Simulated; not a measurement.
# F6FeSn, a composed functional: a self-consistent calculation at fixed positions

Program: an electronic-structure code (development build), plane waves with its own PAW datasets. The cell is strained, with displaced atoms. It was generated, and needn't be a real material.

## Input

Lengths are in Å, energies in eV and positions fractional. Keys for the starting density, mixing and convergence are left out.

```yaml
crystal:
  lattice:
    - [5.382306, 0.002284, 0.001012]
    - [-2.689174, 4.598905, -0.059429]
    - [-2.689593, 1.471687, 4.754727]
  atoms:
    - { symbol: F, position: [0.408809, 0.01287, 0.220122] }
    - { symbol: F, position: [0.051786, 0.218491, 0.239892] }
    - { symbol: F, position: [0.81331, 0.573292, 0.215525] }
    - { symbol: F, position: [0.588115, 0.028195, 0.773512] }
    - { symbol: F, position: [0.986272, 0.8101, 0.776664] }
    - { symbol: F, position: [0.172363, 0.410949, 0.733814] }
    - { symbol: Fe, position: [0.5024, 0.482063, 0.507425] }
    - { symbol: Sn, position: [0.054593, 0.017323, 0.034428] }
kpoints:
  mp_grid: { grid: [4, 4, 4], shift: [0.5, 0.0, 0.5] }
magnetization:
  spin_polarized: false
scf:
  occupations: { method: fermi_dirac, width: 0.0771 }
  lower_state_search: "off"
hamiltonian:
  pseudopotentials: { kind: paw }
  xc: { exchange: { rpw86: 0.52, pbe: 0.48 }, correlation: pbe }
basis:
  ecutwfc: 420
```

## Result

- Free energy: -15410.2399 eV per cell, -1926.2800 eV per atom (its zero depends on the PAW datasets)
- Energy extrapolated to zero smearing: -15410.1705 eV per cell
- Valence electrons: 72
- k-points at the start of the run: 32
- Spin: not polarised

Electrons near each atom are the smooth valence density's integral over a sphere (radii in Å: F 0.96, Fe 1.40, Sn 1.40). The spheres may overlap, only waves up to 11 Å⁻¹ are summed, and the values aren't ionic charges.

| Atom | Electrons |
|---|---|
| F 1 | 6.87 |
| F 2 | 6.71 |
| F 3 | 6.64 |
| F 4 | 6.60 |
| F 5 | 6.67 |
| F 6 | 6.66 |
| Fe 7 | 14.52 |
| Sn 8 | 13.34 |

Long-wave Fourier components of the smooth valence density, as its integral over the cell times exp(-iG·r), in electrons:

| h k l | d, Å | Re | Im |
|---|---|---|---|
| 0 0 1 | 4.774 | 1.25 | -1.43 |
| 0 1 0 | 4.412 | 2.13 | -5.07 |
| 1 0 0 | 4.404 | 3.47 | -4.51 |
| 1 -1 -1 | 4.400 | 3.50 | -0.89 |
| 1 0 -1 | 3.921 | 19.9 | 0.12 |
| 1 -1 0 | 3.920 | 17.8 | -5.51 |
| 0 1 1 | 3.825 | 18.1 | 0.31 |
| 0 1 -1 | 2.861 | 24.5 | 2.69 |
| 1 0 1 | 2.819 | 18.9 | -2.79 |
| 1 -1 -2 | 2.817 | 22.2 | 1.50 |
| 2 -1 -1 | 2.691 | 6.69 | -4.49 |
| 1 1 0 | 2.665 | 1.30 | -2.10 |
| 1 -2 -1 | 2.663 | 3.97 | 0.26 |
| 1 -1 1 | 2.452 | -10.4 | -4.36 |

This state isn't known to be the ground state.
